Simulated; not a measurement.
# RhNa, r2SCAN with spin-orbit coupling: a self-consistent calculation at fixed positions

Program: an electronic-structure code (development build), plane waves with its own PAW datasets. The cell is a known structure type with other elements put in, then strained and with its atoms displaced. It was generated, and needn't be a real material.

## Input

Lengths are in Å, energies in eV and positions fractional. Keys for the starting density, mixing and convergence are left out.

```yaml
crystal:
  lattice:
    - [3.72685, 0.012552, 0.012131]
    - [0.012552, 3.754597, 0.030777]
    - [0.012131, 0.030777, 3.740603]
  atoms:
    - { symbol: Rh, position: [0.012288, 0.937414, 0.001341], spin: 1, spin_axis: [0.99999, 0.00337, 0.00325] }
    - { symbol: Na, position: [0.498913, 0.551385, 0.479023] }
kpoints:
  mp_grid: { grid: [5, 5, 5], shift: [0.0, 0.0, 0.0] }
magnetization:
  noncollinear: true
  spin_orbit: true
scf:
  occupations: { method: fermi_dirac }
hamiltonian:
  pseudopotentials: { kind: paw_fr }
  xc: r2scan
basis:
  ecutwfc: 500
```

## Result

- Free energy: -7894.6119 eV per cell, -3947.3059 eV per atom (its zero depends on the PAW datasets)
- Energy extrapolated to zero smearing: -7894.5861 eV per cell
- Valence electrons: 26
- k-points at the start of the run: 125
- Spin: spinor wavefunctions
- Total spin moment of the cell: about (1.3, 0.0, 0.0) μB

Electrons near each atom are the smooth valence density's integral over a sphere (radii in Å: Rh 1.40, Na 1.40). The spheres may overlap, only waves up to 11 Å⁻¹ are summed, and the values aren't ionic charges. The spin moments are the program's own, under a smooth weight round each atom that overlaps its neighbours', so an atom can show some of a neighbour's spin and they needn't add up to the total.

| Atom | Electrons | Spin moment (x, y, z), μB |
|---|---|---|
| Rh 1 | 15.76 | 1.07, 0.00, 0.00 |
| Na 2 | 8.29 | -0.01, 0.00, 0.00 |

Long-wave Fourier components of the smooth valence density, as its integral over the cell times exp(-iG·r), in electrons:

| h k l | d, Å | Re | Im |
|---|---|---|---|
| 0 1 0 | 3.754 | 4.74 | 7.13 |
| 0 0 1 | 3.740 | 5.32 | -1.06 |
| 1 0 0 | 3.727 | 5.26 | -1.02 |
| 0 1 1 | 2.672 | 15.2 | 2.42 |
| 1 1 0 | 2.654 | 15.1 | 1.03 |
| 1 0 1 | 2.648 | 15.8 | 0.05 |
| 1 -1 0 | 2.636 | 14.4 | -2.29 |
| 1 0 -1 | 2.631 | 15.7 | -1.43 |
| 0 1 -1 | 2.628 | 14.4 | 0.96 |
| 1 1 1 | 2.181 | 1.71 | 3.35 |
| 1 -1 -1 | 2.162 | 1.23 | -4.47 |
| 1 1 -1 | 2.148 | 2.03 | 4.82 |
| 1 -1 1 | 2.148 | 1.60 | -5.95 |
| 0 2 0 | 1.877 | 8.43 | 1.35 |

This state isn't known to be the ground state.
